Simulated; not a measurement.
# Ir3Zr2AlSn3, a composed functional: a self-consistent calculation at fixed positions

Program: an electronic-structure code (development build), plane waves with its own PAW datasets. The cell is a crystal's, with a point defect. It was generated, and needn't be a real material.

## Input

Lengths are in Å, energies in eV and positions fractional. Keys for the starting density, mixing and convergence are left out.

```yaml
crystal:
  lattice:
    - [7.231166, 0.007531, -0.022739]
    - [-3.609061, 6.245625, 0.006307]
    - [-0.011373, -0.002924, 3.642245]
  atoms:
    - { symbol: Ir, position: [0.055416, 0.038307, 0.486733] }
    - { symbol: Zr, position: [0.660803, 0.065637, 0.531169] }
    - { symbol: Al, position: [0.410598, 0.428886, 0.498259] }
    - { symbol: Zr, position: [0.94271, 0.559086, 0.491801] }
    - { symbol: Sn, position: [0.272646, 0.979607, 0.037997] }
    - { symbol: Sn, position: [0.74985, 0.765449, 0.996681] }
    - { symbol: Sn, position: [0.012223, 0.274495, 0.061877] }
    - { symbol: Ir, position: [0.33265, 0.696697, 0.045075] }
    - { symbol: Ir, position: [0.64063, 0.327413, 0.921418] }
kpoints:
  mp_grid: { grid: [3, 3, 5], shift: [0.0, 0.0, 0.0] }
magnetization:
  spin_polarized: false
scf:
  occupations: { method: cold, width: 0.0257 }
  lower_state_search: "off"
hamiltonian:
  pseudopotentials: { kind: paw }
  xc: { exchange: r2scan, correlation: pbesol }
basis:
  ecutwfc: 500
```

## Result

- Free energy: -62977.3037 eV per cell, -6997.4782 eV per atom (its zero depends on the PAW datasets)
- Energy extrapolated to zero smearing: -62977.3039 eV per cell
- Valence electrons: 120
- k-points at the start of the run: 23
- Spin: not polarised

Electrons near each atom are the smooth valence density's integral over a sphere (radii in Å: Ir 1.40, Zr 1.40, Al 1.40, Sn 1.40). The spheres may overlap, only waves up to 11 Å⁻¹ are summed, and the values aren't ionic charges.

| Atom | Electrons |
|---|---|
| Ir 1 | 16.44 |
| Zr 2 | 10.28 |
| Al 3 | 2.01 |
| Zr 4 | 10.13 |
| Sn 5 | 12.89 |
| Sn 6 | 12.46 |
| Sn 7 | 12.72 |
| Ir 8 | 16.20 |
| Ir 9 | 16.43 |

Long-wave Fourier components of the smooth valence density, as its integral over the cell times exp(-iG·r), in electrons:

| h k l | d, Å | Re | Im |
|---|---|---|---|
| 1 0 0 | 6.265 | 9.73 | 3.45 |
| 1 -1 0 | 6.253 | -6.49 | -3.31 |
| 0 1 0 | 6.249 | 11.9 | -2.30 |
| 0 0 1 | 3.642 | 22.2 | -3.30 |
| 2 -1 0 | 3.615 | 19.5 | 8.93 |
| 1 1 0 | 3.613 | 13.5 | -16.1 |
| 1 -2 0 | 3.607 | 18.6 | -5.09 |
| 1 0 -1 | 3.157 | -6.03 | 1.16 |
| 1 -1 -1 | 3.154 | -13.1 | 2.26 |
| 0 1 -1 | 3.149 | -13.8 | 8.44 |
| 0 1 1 | 3.145 | -4.74 | 3.82 |
| 1 -1 1 | 3.141 | 1.17 | 0.90 |
| 1 0 1 | 3.140 | -26.2 | -11.9 |
| 2 0 0 | 3.132 | -5.52 | -7.88 |

This state isn't known to be the ground state.
